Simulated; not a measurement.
# Zr2C4Ge4, r2SCAN: a self-consistent calculation at fixed positions

Program: an electronic-structure code (development build), plane waves with its own PAW datasets. The cell is a known structure type with other elements put in, at an estimated volume. It was generated, and needn't be a real material.

## Input

Lengths are in Å, energies in eV and positions fractional. Keys for the starting density, mixing and convergence are left out.

```yaml
crystal:
  lattice:
    - [5.713852, 0.0, 0.0]
    - [0.0, 5.713852, 0.0]
    - [0.0, 0.0, 4.070794]
  atoms:
    - { symbol: Zr, position: [0.0, 0.0, 0.0] }
    - { symbol: Zr, position: [0.5, 0.5, 0.0] }
    - { symbol: C, position: [0.16, 0.66, 0.5] }
    - { symbol: C, position: [0.34, 0.16, 0.5] }
    - { symbol: C, position: [0.84, 0.34, 0.5] }
    - { symbol: C, position: [0.66, 0.84, 0.5] }
    - { symbol: Ge, position: [0.361, 0.861, 0.5] }
    - { symbol: Ge, position: [0.139, 0.361, 0.5] }
    - { symbol: Ge, position: [0.639, 0.139, 0.5] }
    - { symbol: Ge, position: [0.861, 0.639, 0.5] }
kpoints:
  mp_grid: { grid: [3, 3, 5], shift: [0.5, 0.5, 0.0] }
magnetization:
  spin_polarized: false
scf:
  occupations: { method: fermi_dirac }
  lower_state_search: "off"
hamiltonian:
  pseudopotentials: { kind: paw }
  xc: r2scan
basis:
  ecutwfc: 500
```

## Result

- Free energy: -26586.6517 eV per cell, -2658.6652 eV per atom (its zero depends on the PAW datasets)
- Energy extrapolated to zero smearing: -26586.5570 eV per cell
- Valence electrons: 96
- k-points at the start of the run: 9
- Spin: not polarised

Electrons near each atom are the smooth valence density's integral over a sphere (radii in Å: Zr 1.40, C 1.06, Ge 1.40). The spheres may overlap, only waves up to 11 Å⁻¹ are summed, and the values aren't ionic charges.

| Atom | Electrons |
|---|---|
| Zr 1 | 10.00 |
| Zr 2 | 10.00 |
| C 3 | 4.77 |
| C 4 | 4.77 |
| C 5 | 4.77 |
| C 6 | 4.77 |
| Ge 7 | 15.27 |
| Ge 8 | 15.27 |
| Ge 9 | 15.27 |
| Ge 10 | 15.27 |

Long-wave Fourier components of the smooth valence density, as its integral over the cell times exp(-iG·r), in electrons:

| h k l | d, Å | Re | Im |
|---|---|---|---|
| 0 0 1 | 4.071 | -41.0 | 0.00 |
| 1 1 0 | 4.040 | -6.40 | 0.00 |
| 1 -1 0 | 4.040 | -6.40 | 0.00 |
| 1 1 1 | 2.868 | 29.4 | 0.00 |
| 1 1 -1 | 2.868 | 29.4 | 0.00 |
| 1 -1 1 | 2.868 | 29.4 | 0.00 |
| 1 -1 -1 | 2.868 | 29.4 | 0.00 |
| 0 2 0 | 2.857 | 0.47 | 0.00 |
| 2 0 0 | 2.857 | 0.47 | 0.00 |
| 1 2 0 | 2.555 | 20.2 | 0.00 |
| 1 -2 0 | 2.555 | -20.2 | 0.00 |
| 2 1 0 | 2.555 | -20.2 | 0.00 |
| 2 -1 0 | 2.555 | 20.2 | 0.00 |
| 0 2 1 | 2.338 | 17.3 | 0.00 |

This state isn't known to be the ground state.
